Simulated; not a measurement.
# BaGd2CoO5, a composed functional: a self-consistent calculation at fixed positions

Program: an electronic-structure code (development build), plane waves with its own PAW datasets. The cell is a slab in vacuum. It was generated, and needn't be a real material.

## Input

Lengths are in Å, energies in eV and positions fractional. Keys for the starting density, mixing and convergence are left out.

```yaml
crystal:
  lattice:
    - [6.799762, 0.0, 0.0]
    - [2.743812, 5.347097, 0.0]
    - [0.0, 0.0, 12.195765]
  atoms:
    - { symbol: Ba, position: [0.15893, 0.953183, 0.165233] }
    - { symbol: Gd, position: [0.754755, 0.644739, 0.218899] }
    - { symbol: Gd, position: [0.447796, 0.302501, 0.106366] }
    - { symbol: Co, position: [0.971897, 0.492184, 0.024987] }
    - { symbol: O, position: [0.085152, 0.465377, 0.176071] }
    - { symbol: O, position: [0.485155, 0.034285, 0.273042] }
    - { symbol: O, position: [0.484309, 0.518931, 0.270852] }
    - { symbol: O, position: [0.713057, 0.926112, 0.076864] }
    - { symbol: O, position: [0.776769, 0.367733, 0.04371] }
kpoints:
  mp_grid: { grid: [3, 4, 1], shift: [0.5, 0.0, 0.0] }
magnetization:
  spin_polarized: false
scf:
  occupations: { method: fermi_dirac, width: 0.0235 }
  lower_state_search: "off"
hamiltonian:
  pseudopotentials: { kind: paw }
  xc:
    exchange: { pbe: { weight: 1.0, kappa: 0.685, mu: 0.2374 } }
    correlation: lda
basis:
  ecutwfc: 420
```

## Result

- Free energy: -32902.6465 eV per cell, -3655.8496 eV per atom (its zero depends on the PAW datasets)
- Energy extrapolated to zero smearing: -32902.6299 eV per cell
- Valence electrons: 93
- k-points at the start of the run: 7
- Spin: not polarised

Electrons near each atom are the smooth valence density's integral over a sphere (radii in Å: Ba 1.40, Gd 1.40, Co 1.39, O 0.95). The spheres may overlap, only waves up to 11 Å⁻¹ are summed, and the values aren't ionic charges.

| Atom | Electrons |
|---|---|
| Ba 1 | 7.32 |
| Gd 2 | 16.01 |
| Gd 3 | 15.87 |
| Co 4 | 16.74 |
| O 5 | 5.70 |
| O 6 | 5.48 |
| O 7 | 5.49 |
| O 8 | 5.57 |
| O 9 | 5.57 |

Long-wave Fourier components of the smooth valence density, as its integral over the cell times exp(-iG·r), in electrons:

| h k l | d, Å | Re | Im |
|---|---|---|---|
| 0 0 1 | 12.196 | 49.8 | -59.5 |
| 0 0 2 | 6.098 | -5.65 | -40.9 |
| 1 0 0 | 6.050 | -2.04 | 14.3 |
| 1 0 1 | 5.420 | 16.8 | 18.5 |
| 1 0 -1 | 5.420 | 2.29 | -1.91 |
| 1 1 0 | 5.418 | -27.0 | 0.55 |
| 0 1 0 | 5.347 | -26.7 | -4.67 |
| 1 1 1 | 4.951 | -16.9 | 19.1 |
| 1 1 -1 | 4.951 | -15.9 | -10.5 |
| 0 1 1 | 4.897 | -16.0 | 1.88 |
| 0 1 -1 | 4.897 | -21.0 | -22.6 |
| 1 0 2 | 4.295 | 19.3 | 0.39 |
| 1 0 -2 | 4.295 | 13.7 | 2.95 |
| 0 0 3 | 4.065 | -2.15 | -6.11 |

This state isn't known to be the ground state.
